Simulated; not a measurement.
# Cl8Cu2Rb4, PBE: a self-consistent calculation at fixed positions

Program: an electronic-structure code (development build), plane waves with its own PAW datasets. The cell is a slab in vacuum. It was generated, and needn't be a real material.

## Input

Lengths are in Å, energies in eV and positions fractional. Keys for the starting density, mixing and convergence are left out.

```yaml
crystal:
  lattice:
    - [7.268864, 0.0, 0.0]
    - [0.256492, -7.360374, 0.0]
    - [0.0, 0.0, 15.455171]
  atoms:
    - { symbol: Cl, position: [0.014392, 0.079825, 0.21395] }
    - { symbol: Cl, position: [0.513106, 0.093491, 0.405563] }
    - { symbol: Cl, position: [0.022015, 0.589673, 0.41231] }
    - { symbol: Cl, position: [0.497828, 0.587589, 0.212507] }
    - { symbol: Cl, position: [0.767868, 0.844623, 0.07099] }
    - { symbol: Cl, position: [0.278866, 0.810654, 0.064095] }
    - { symbol: Cl, position: [0.231789, 0.302948, 0.070728] }
    - { symbol: Cl, position: [0.734341, 0.350381, 0.065381] }
    - { symbol: Cu, position: [0.005604, 0.081976, 0.070604] }
    - { symbol: Cu, position: [0.510391, 0.564716, 0.062535] }
    - { symbol: Rb, position: [0.022426, 0.088013, 0.41662] }
    - { symbol: Rb, position: [0.513467, 0.080938, 0.203816] }
    - { symbol: Rb, position: [0.008611, 0.6017, 0.199636] }
    - { symbol: Rb, position: [0.520435, 0.594101, 0.413223] }
kpoints:
  mp_grid: { grid: [3, 3, 1], shift: [0.5, 0.5, 0.0] }
magnetization:
  spin_polarized: false
scf:
  occupations: { method: fermi_dirac }
  lower_state_search: "off"
hamiltonian:
  pseudopotentials: { kind: paw }
  xc: pbe
basis:
  ecutwfc: 420
```

## Result

- Free energy: -34972.3273 eV per cell, -2498.0234 eV per atom (its zero depends on the PAW datasets)
- Energy extrapolated to zero smearing: -34972.2127 eV per cell
- Valence electrons: 130
- k-points at the start of the run: 5
- Spin: not polarised

Electrons near each atom are the smooth valence density's integral over a sphere (radii in Å: Cl 1.28, Cu 1.40, Rb 1.40). The spheres may overlap, only waves up to 11 Å⁻¹ are summed, and the values aren't ionic charges.

| Atom | Electrons |
|---|---|
| Cl 1 | 6.23 |
| Cl 2 | 6.18 |
| Cl 3 | 6.17 |
| Cl 4 | 6.20 |
| Cl 5 | 6.15 |
| Cl 6 | 6.14 |
| Cl 7 | 6.15 |
| Cl 8 | 6.19 |
| Cu 9 | 18.21 |
| Cu 10 | 18.23 |
| Rb 11 | 7.43 |
| Rb 12 | 7.46 |
| Rb 13 | 7.46 |
| Rb 14 | 7.42 |

Long-wave Fourier components of the smooth valence density, as its integral over the cell times exp(-iG·r), in electrons:

| h k l | d, Å | Re | Im |
|---|---|---|---|
| 0 0 1 | 15.455 | 41.2 | -72.6 |
| 0 0 2 | 7.728 | 29.5 | -35.0 |
| 0 1 0 | 7.360 | 0.00 | -0.46 |
| 1 0 0 | 7.264 | -0.38 | -0.28 |
| 0 1 1 | 6.645 | -1.13 | -2.29 |
| 0 1 -1 | 6.645 | -0.90 | 0.23 |
| 1 0 1 | 6.574 | -1.06 | 0.56 |
| 1 0 -1 | 6.574 | -0.36 | 1.15 |
| 0 1 2 | 5.330 | -3.64 | -1.38 |
| 0 1 -2 | 5.330 | -1.44 | -0.50 |
| 1 0 2 | 5.293 | -0.08 | -1.13 |
| 1 0 -2 | 5.293 | -1.32 | 2.07 |
| 1 1 0 | 5.263 | 29.2 | -16.7 |
| 0 0 3 | 5.152 | 1.38 | -61.4 |

This state isn't known to be the ground state.
